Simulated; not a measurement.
# SNa2Rb2, r2SCAN: a self-consistent calculation at fixed positions

Program: an electronic-structure code (development build), plane waves with its own PAW datasets. The cell is a crystal's, with a point defect. It was generated, and needn't be a real material.

## Input

Lengths are in Å, energies in eV and positions fractional. Keys for the starting density, mixing and convergence are left out.

```yaml
crystal:
  lattice:
    - [4.768666, -0.174203, -0.055764]
    - [-0.174203, 4.724061, -0.021789]
    - [-0.09087, -0.035506, 7.851212]
  atoms:
    - { symbol: S, position: [0.274019, 0.290805, 0.19552] }
    - { symbol: Na, position: [0.780556, 0.252341, 0.00671] }
    - { symbol: Na, position: [0.197762, 0.774636, 0.965798] }
    - { symbol: Rb, position: [0.228723, 0.221816, 0.652524] }
    - { symbol: Rb, position: [0.782144, 0.794404, 0.335138] }
kpoints:
  mp_grid: { grid: [4, 4, 3], shift: [0.5, 0.5, 0.5] }
magnetization:
  spin_polarized: false
scf:
  occupations: { method: fermi_dirac, width: 0.1019 }
  lower_state_search: "off"
hamiltonian:
  pseudopotentials: { kind: paw }
  xc: r2scan
basis:
  ecutwfc: 500
```

## Result

- Free energy: -10441.7914 eV per cell, -2088.3583 eV per atom (its zero depends on the PAW datasets)
- Energy extrapolated to zero smearing: -10441.7801 eV per cell
- Valence electrons: 42
- k-points at the start of the run: 24
- Spin: not polarised

Electrons near each atom are the smooth valence density's integral over a sphere (radii in Å: S 1.32, Na 1.40, Rb 1.40). The spheres may overlap, only waves up to 11 Å⁻¹ are summed, and the values aren't ionic charges.

| Atom | Electrons |
|---|---|
| S 1 | 5.25 |
| Na 2 | 8.30 |
| Na 3 | 8.26 |
| Rb 4 | 7.46 |
| Rb 5 | 7.47 |

Long-wave Fourier components of the smooth valence density, as its integral over the cell times exp(-iG·r), in electrons:

| h k l | d, Å | Re | Im |
|---|---|---|---|
| 0 0 1 | 7.849 | 10.2 | -4.02 |
| 1 0 0 | 4.758 | 5.33 | -4.18 |
| 0 1 0 | 4.714 | 2.70 | -4.50 |
| 1 0 -1 | 4.112 | -4.62 | -1.18 |
| 0 1 -1 | 4.060 | -4.12 | -1.81 |
| 1 0 1 | 4.027 | 9.55 | 0.16 |
| 0 1 1 | 4.023 | 2.71 | -0.42 |
| 0 0 2 | 3.925 | 6.13 | -0.33 |
| 1 -1 0 | 3.479 | 0.20 | -1.48 |
| 1 1 0 | 3.232 | 2.17 | 1.68 |
| 1 -1 -1 | 3.192 | -17.9 | 2.07 |
| 1 -1 1 | 3.169 | -14.9 | -5.70 |
| 1 0 -2 | 3.064 | 9.20 | 0.96 |
| 0 1 -2 | 3.032 | 13.0 | -0.47 |

This state isn't known to be the ground state.
